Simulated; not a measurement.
# Eu2Ag2F4, r2SCAN: a self-consistent calculation at fixed positions

Program: an electronic-structure code (development build), plane waves with its own PAW datasets. The cell is a known structure type with other elements put in, then strained and with its atoms displaced. It was generated, and needn't be a real material.

## Input

Lengths are in Å, energies in eV and positions fractional. Keys for the starting density, mixing and convergence are left out.

```yaml
crystal:
  lattice:
    - [3.859068, 0.010947, 0.032592]
    - [0.010947, 3.939214, 0.005824]
    - [0.072321, 0.012922, 8.654119]
  atoms:
    - { symbol: Eu, position: [0.192709, 0.274728, 0.372977] }
    - { symbol: Eu, position: [0.776759, 0.793808, 0.64898] }
    - { symbol: Ag, position: [0.717546, 0.196387, 0.994135] }
    - { symbol: Ag, position: [0.298192, 0.75306, 0.999569] }
    - { symbol: F, position: [0.788537, 0.745303, 0.216203] }
    - { symbol: F, position: [0.228952, 0.225039, 0.801138] }
    - { symbol: F, position: [0.744094, 0.243488, 0.501611] }
    - { symbol: F, position: [0.236123, 0.775025, 0.497998] }
kpoints:
  mp_grid: { grid: [5, 5, 2], shift: [0.0, 0.5, 0.0] }
magnetization:
  spin_polarized: false
scf:
  occupations: { method: gaussian, width: 0.1445 }
  lower_state_search: standard
hamiltonian:
  pseudopotentials: { kind: paw }
  xc: r2scan
basis:
  ecutwfc: 500
```

## Result

- Free energy: -35998.4579 eV per cell, -4499.8072 eV per atom (its zero depends on the PAW datasets)
- Energy extrapolated to zero smearing: -35998.3882 eV per cell
- Valence electrons: 100
- k-points at the start of the run: 26
- Spin: not polarised

Electrons near each atom are the smooth valence density's integral over a sphere (radii in Å: Eu 1.40, Ag 1.40, F 0.96). The spheres may overlap, only waves up to 11 Å⁻¹ are summed, and the values aren't ionic charges.

| Atom | Electrons |
|---|---|
| Eu 1 | 15.00 |
| Eu 2 | 14.91 |
| Ag 3 | 18.13 |
| Ag 4 | 18.13 |
| F 5 | 6.65 |
| F 6 | 6.66 |
| F 7 | 6.87 |
| F 8 | 6.84 |

Long-wave Fourier components of the smooth valence density, as its integral over the cell times exp(-iG·r), in electrons:

| h k l | d, Å | Re | Im |
|---|---|---|---|
| 0 0 1 | 8.653 | 6.09 | 1.87 |
| 0 0 2 | 4.327 | 28.6 | 3.00 |
| 0 1 0 | 3.939 | 8.56 | 0.58 |
| 1 0 0 | 3.859 | 1.25 | 0.87 |
| 0 1 1 | 3.589 | -1.09 | 6.52 |
| 0 1 -1 | 3.581 | 7.94 | -3.29 |
| 1 0 1 | 3.546 | -16.3 | -1.61 |
| 1 0 -1 | 3.502 | -5.15 | 2.53 |
| 0 1 2 | 2.917 | 28.2 | -5.55 |
| 0 1 -2 | 2.909 | -19.9 | 0.58 |
| 1 0 2 | 2.904 | 14.3 | -1.25 |
| 0 0 3 | 2.884 | 21.9 | -0.62 |
| 1 0 -2 | 2.856 | -30.4 | -4.24 |
| 1 1 0 | 2.764 | 4.58 | 4.06 |

This state isn't known to be the ground state.
